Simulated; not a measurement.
# ZrGaNi2, a composed functional: a self-consistent calculation at fixed positions

Program: an electronic-structure code (development build), plane waves with its own PAW datasets. The cell is strained, with displaced atoms. It was generated, and needn't be a real material.

## Input

Lengths are in Å, energies in eV and positions fractional. Keys for the starting density, mixing and convergence are left out.

```yaml
crystal:
  lattice:
    - [-0.003788, 2.992198, 2.990579]
    - [2.988975, 0.001294, 2.985497]
    - [2.995463, 2.993604, -0.005194]
  atoms:
    - { symbol: Zr, position: [0.490045, 0.528732, 0.520133] }
    - { symbol: Ga, position: [0.038441, 0.980389, 0.020545] }
    - { symbol: Ni, position: [0.242319, 0.266256, 0.261086] }
    - { symbol: Ni, position: [0.747523, 0.750406, 0.761917] }
kpoints:
  mp_grid: { grid: [3, 3, 3], shift: [0, 0, 0] }
magnetization:
  spin_polarized: false
scf:
  occupations: { method: methfessel_paxton, width: 0.1711 }
hamiltonian:
  pseudopotentials: { kind: paw }
  xc:
    exchange: pbe
    correlation: pbe
    exx: [{ coeff: 0.375, omega: 0.47 }, { coeff: 0.108 }]
basis:
  ecutwfc: 420
```

## Result

The hybrid ran on the mesh above. Its free energy and density were then corrected to a 5×5×5 mesh, by adding the change that a PBE run showed between the two meshes.

- Free energy: -19646.4431 eV per cell, -4911.6108 eV per atom (its zero depends on the PAW datasets)
- Valence electrons: 61
- k-points at the start of the run: 14
- Spin: not polarised

Electrons near each atom are the smooth valence density's integral over a sphere (radii in Å: Zr 1.40, Ga 1.40, Ni 1.38). The spheres may overlap, only waves up to 11 Å⁻¹ are summed, and the values aren't ionic charges.

| Atom | Electrons |
|---|---|
| Zr 1 | 10.29 |
| Ga 2 | 12.45 |
| Ni 3 | 18.12 |
| Ni 4 | 18.12 |

Long-wave Fourier components of the smooth valence density, as the integral over the cell of the density times exp(-iG·r), in electrons:

| h k l | d, Å | Re | Im |
|---|---|---|---|
| 0 0 1 | 3.460 | 2.99 | -0.40 |
| 1 0 0 | 3.458 | 3.14 | -2.77 |
| 1 1 1 | 3.452 | 3.75 | -0.82 |
| 0 1 0 | 3.450 | 1.51 | 2.52 |
| 0 1 1 | 2.994 | -12.5 | 1.57 |
| 1 0 1 | 2.992 | -13.1 | -2.58 |
| 1 1 0 | 2.991 | -12.6 | -1.22 |
| 1 0 -1 | 2.120 | 32.6 | 2.14 |
| 1 1 2 | 2.117 | 31.7 | -7.53 |
| 1 -1 0 | 2.115 | 32.1 | 0.10 |
| 0 1 -1 | 2.115 | 32.5 | 2.06 |
| 2 1 1 | 2.115 | 31.8 | -5.35 |
| 1 2 1 | 2.112 | 32.0 | -5.47 |
| 0 1 2 | 1.807 | 4.92 | 0.02 |

This state isn't known to be the ground state. Spin polarisation was switched off, and a magnetic state may lie much lower.
